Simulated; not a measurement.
# EuGa2Al2, PBE: a self-consistent calculation at fixed positions

Program: an electronic-structure code (development build), plane waves with its own PAW datasets. The cell is a known structure type with other elements put in, then strained and with its atoms displaced. It was generated, and needn't be a real material.

## Input

Lengths are in Å, energies in eV and positions fractional. Keys for the starting density, mixing and convergence are left out.

```yaml
crystal:
  lattice:
    - [2.147974, 3.728312, 0.041867]
    - [-2.129057, 3.71739, 0.006259]
    - [0.061822, 0.04824, 7.471073]
  atoms:
    - { symbol: Eu, position: [0.919755, 0.039784, 0.977121] }
    - { symbol: Ga, position: [0.339533, 0.346085, 0.275768] }
    - { symbol: Ga, position: [0.640632, 0.664212, 0.73001] }
    - { symbol: Al, position: [0.316229, 0.316466, 0.619279] }
    - { symbol: Al, position: [0.704267, 0.63696, 0.360167] }
kpoints:
  mp_grid: { grid: [5, 5, 3], shift: [0.5, 0.0, 0.5] }
magnetization:
  spin_polarized: false
scf:
  occupations: { method: fermi_dirac }
  lower_state_search: "off"
hamiltonian:
  pseudopotentials: { kind: paw }
  xc: pbe
basis:
  ecutwfc: 420
```

## Result

- Free energy: -17401.9458 eV per cell, -3480.3892 eV per atom (its zero depends on the PAW datasets)
- Energy extrapolated to zero smearing: -17401.4971 eV per cell
- Valence electrons: 49
- k-points at the start of the run: 38
- Spin: not polarised

Electrons near each atom are the smooth valence density's integral over a sphere (radii in Å: Eu 1.40, Ga 1.40, Al 1.40). The spheres may overlap, only waves up to 11 Å⁻¹ are summed, and the values aren't ionic charges.

| Atom | Electrons |
|---|---|
| Eu 1 | 14.68 |
| Ga 2 | 12.19 |
| Ga 3 | 12.16 |
| Al 4 | 2.06 |
| Al 5 | 2.02 |

Long-wave Fourier components of the smooth valence density, as its integral over the cell times exp(-iG·r), in electrons:

| h k l | d, Å | Re | Im |
|---|---|---|---|
| 0 0 1 | 7.470 | 8.33 | 2.03 |
| 0 0 2 | 3.735 | -8.71 | 3.94 |
| 1 1 0 | 3.723 | 2.35 | 2.55 |
| 1 0 0 | 3.716 | -2.60 | 4.80 |
| 0 1 0 | 3.700 | -1.03 | -2.62 |
| 1 0 1 | 3.355 | -4.18 | 5.77 |
| 1 1 1 | 3.349 | 28.2 | 4.24 |
| 0 1 -1 | 3.326 | 26.7 | -4.29 |
| 1 1 -1 | 3.315 | -4.93 | 0.35 |
| 0 1 1 | 3.305 | -2.80 | -0.06 |
| 1 0 -1 | 3.300 | 25.9 | 5.14 |
| 1 0 2 | 2.662 | 19.0 | 6.43 |
| 1 1 2 | 2.654 | 9.20 | 4.48 |
| 0 1 -2 | 2.639 | 12.4 | -4.27 |

This state isn't known to be the ground state.
